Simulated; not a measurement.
# Y4C4I3, a composed functional: a self-consistent calculation at fixed positions

Program: an electronic-structure code (development build), plane waves with its own PAW datasets. The cell is a crystal's, with a point defect. It was generated, and needn't be a real material.

## Input

Lengths are in Å, energies in eV and positions fractional. Keys for the starting density, mixing and convergence are left out.

```yaml
crystal:
  lattice:
    - [3.579859, 5.800592, -0.024486]
    - [3.68785, -2.000329, -0.009359]
    - [0.590526, 0.012783, -10.591181]
  atoms:
    - { symbol: "Y", position: [0.072568, 0.221242, 0.862697] }
    - { symbol: "Y", position: [0.572488, 0.723328, 0.861659] }
    - { symbol: "Y", position: [0.424272, 0.28034, 0.133575] }
    - { symbol: "Y", position: [0.925728, 0.782918, 0.135048] }
    - { symbol: C, position: [0.214519, 0.634899, 0.969272] }
    - { symbol: C, position: [0.708257, 0.132699, 0.968283] }
    - { symbol: C, position: [0.287581, 0.86428, 0.031036] }
    - { symbol: C, position: [0.78515, 0.358286, 0.031404] }
    - { symbol: I, position: [0.085649, 0.254078, 0.330311] }
    - { symbol: I, position: [0.588955, 0.750309, 0.332694] }
    - { symbol: I, position: [0.418728, 0.237346, 0.668936] }
kpoints:
  mp_grid: { grid: [3, 4, 2], shift: [0.0, 0.0, 0.0] }
magnetization:
  spin_polarized: false
scf:
  occupations: { method: fermi_dirac }
  lower_state_search: "off"
hamiltonian:
  pseudopotentials: { kind: paw }
  xc: { exchange: { pbe: 0.73, slater: 0.27 }, correlation: vwn5 }
total_charge: 1
basis:
  ecutwfc: 420
```

## Result

- Free energy: -38985.4025 eV per cell, -3544.1275 eV per atom (its zero depends on the PAW datasets)
- Energy extrapolated to zero smearing: -38985.3332 eV per cell
- Valence electrons: 110
- k-points at the start of the run: 14
- Spin: not polarised

Electrons near each atom are the smooth valence density's integral over a sphere (radii in Å: Y 1.40, C 1.06, I 1.40). The spheres may overlap, only waves up to 11 Å⁻¹ are summed, and the values aren't ionic charges.

| Atom | Electrons |
|---|---|
| Y 1 | 8.83 |
| Y 2 | 8.84 |
| Y 3 | 8.84 |
| Y 4 | 8.82 |
| C 5 | 4.20 |
| C 6 | 4.19 |
| C 7 | 4.21 |
| C 8 | 4.18 |
| I 9 | 15.14 |
| I 10 | 15.14 |
| I 11 | 15.13 |

Long-wave Fourier components of the smooth valence density, as its integral over the cell times exp(-iG·r), in electrons:

| h k l | d, Å | Re | Im |
|---|---|---|---|
| 0 0 1 | 10.589 | 17.9 | -14.0 |
| 1 0 0 | 6.802 | -13.3 | -7.30 |
| 1 0 1 | 5.806 | 12.5 | -8.43 |
| 1 0 -1 | 5.644 | -0.32 | 14.5 |
| 0 0 2 | 5.295 | -13.6 | 12.2 |
| 1 0 2 | 4.243 | -0.19 | 12.8 |
| 0 1 0 | 4.184 | 1.09 | -12.8 |
| 1 0 -2 | 4.117 | 11.1 | -6.05 |
| 0 1 1 | 3.958 | 10.6 | 6.81 |
| 0 1 -1 | 3.828 | -10.6 | 4.42 |
| 1 1 0 | 3.653 | -19.8 | -9.89 |
| 0 0 3 | 3.530 | 23.0 | 0.00 |
| 1 1 1 | 3.519 | 1.10 | 10.2 |
| 1 -1 0 | 3.480 | 21.3 | 9.60 |

This state isn't known to be the ground state.
